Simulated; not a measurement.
# Hf8O15, r2SCAN: a self-consistent calculation at fixed positions

Program: an electronic-structure code (development build), plane waves with its own PAW datasets. The cell is a crystal's, with a point defect. It was generated, and needn't be a real material.

## Input

Lengths are in Å, energies in eV and positions fractional. Keys for the starting density, mixing and convergence are left out.

```yaml
crystal:
  lattice:
    - [10.256923, -0.286946, -0.039152]
    - [-0.144451, 5.066765, 0.063815]
    - [-0.847417, 0.088089, 5.278185]
  atoms:
    - { symbol: Hf, position: [0.130477, 0.034451, 0.221581] }
    - { symbol: Hf, position: [0.642604, 0.04639, 0.2057] }
    - { symbol: Hf, position: [0.368587, 0.557165, 0.287277] }
    - { symbol: Hf, position: [0.853142, 0.555981, 0.261656] }
    - { symbol: Hf, position: [0.36003, 0.945654, 0.792048] }
    - { symbol: Hf, position: [0.861399, 0.934585, 0.781855] }
    - { symbol: Hf, position: [0.143648, 0.45627, 0.734574] }
    - { symbol: Hf, position: [0.641766, 0.452837, 0.721177] }
    - { symbol: O, position: [0.028868, 0.304, 0.357003] }
    - { symbol: O, position: [0.534096, 0.332851, 0.3487] }
    - { symbol: O, position: [0.466064, 0.834121, 0.165331] }
    - { symbol: O, position: [0.968315, 0.843038, 0.151471] }
    - { symbol: O, position: [0.454797, 0.671503, 0.658858] }
    - { symbol: O, position: [0.964822, 0.684787, 0.666488] }
    - { symbol: O, position: [0.033601, 0.17533, 0.856423] }
    - { symbol: O, position: [0.536128, 0.181959, 0.832411] }
    - { symbol: O, position: [0.231725, 0.745152, 0.484957] }
    - { symbol: O, position: [0.264015, 0.241213, 0.015995] }
    - { symbol: O, position: [0.772063, 0.249403, 0.015015] }
    - { symbol: O, position: [0.274474, 0.226729, 0.494257] }
    - { symbol: O, position: [0.772514, 0.238237, 0.498585] }
    - { symbol: O, position: [0.229888, 0.752383, 0.990696] }
    - { symbol: O, position: [0.732479, 0.756013, 0.987074] }
kpoints:
  mp_grid: { grid: [2, 4, 4], shift: [0.0, 0.5, 0.0] }
magnetization:
  spin_polarized: false
scf:
  occupations: { method: cold, width: 0.0286 }
  lower_state_search: "off"
hamiltonian:
  pseudopotentials: { kind: paw }
  xc: r2scan
total_charge: -1
basis:
  ecutwfc: 500
```

## Result

- Free energy: -134416.7897 eV per cell, -5844.2082 eV per atom (its zero depends on the PAW datasets)
- Energy extrapolated to zero smearing: -134416.7892 eV per cell
- Valence electrons: 299
- k-points at the start of the run: 16
- Spin: not polarised

Electrons near each atom are the smooth valence density's integral over a sphere (radii in Å: Hf 1.40, O 0.95). The spheres may overlap, only waves up to 11 Å⁻¹ are summed, and the values aren't ionic charges.

| Atom | Electrons |
|---|---|
| Hf 1 | 24.73 |
| Hf 2 | 24.38 |
| Hf 3 | 24.61 |
| Hf 4 | 24.37 |
| Hf 5 | 24.49 |
| Hf 6 | 24.61 |
| Hf 7 | 24.34 |
| Hf 8 | 24.46 |
| O 9 | 5.80 |
| O 10 | 5.82 |
| O 11 | 5.98 |
| O 12 | 6.01 |
| O 13 | 5.85 |
| O 14 | 5.84 |
| O 15 | 5.91 |
| O 16 | 5.94 |
| O 17 | 5.87 |
| O 18 | 5.86 |
| O 19 | 5.90 |
| O 20 | 5.83 |
| O 21 | 5.81 |
| O 22 | 5.90 |
| O 23 | 5.93 |

Long-wave Fourier components of the smooth valence density, as its integral over the cell times exp(-iG·r), in electrons:

| h k l | d, Å | Re | Im |
|---|---|---|---|
| 1 0 0 | 10.111 | 0.70 | -3.50 |
| 0 0 1 | 5.274 | 12.2 | -0.48 |
| 0 1 0 | 5.060 | 2.94 | 1.93 |
| 2 0 0 | 5.055 | -28.9 | 2.74 |
| 1 0 -1 | 5.019 | 0.57 | 7.08 |
| 1 -1 0 | 4.621 | -1.67 | -2.71 |
| 1 1 0 | 4.434 | 10.3 | 0.34 |
| 1 0 1 | 4.394 | 4.39 | 6.93 |
| 2 0 -1 | 3.984 | -6.65 | -0.56 |
| 0 1 1 | 3.697 | 36.4 | 1.91 |
| 2 -1 0 | 3.672 | 56.4 | -3.34 |
| 1 -1 -1 | 3.654 | 0.40 | 0.87 |
| 0 1 -1 | 3.607 | 38.0 | 9.20 |
| 2 1 0 | 3.487 | -50.2 | 1.73 |

This state isn't known to be the ground state.
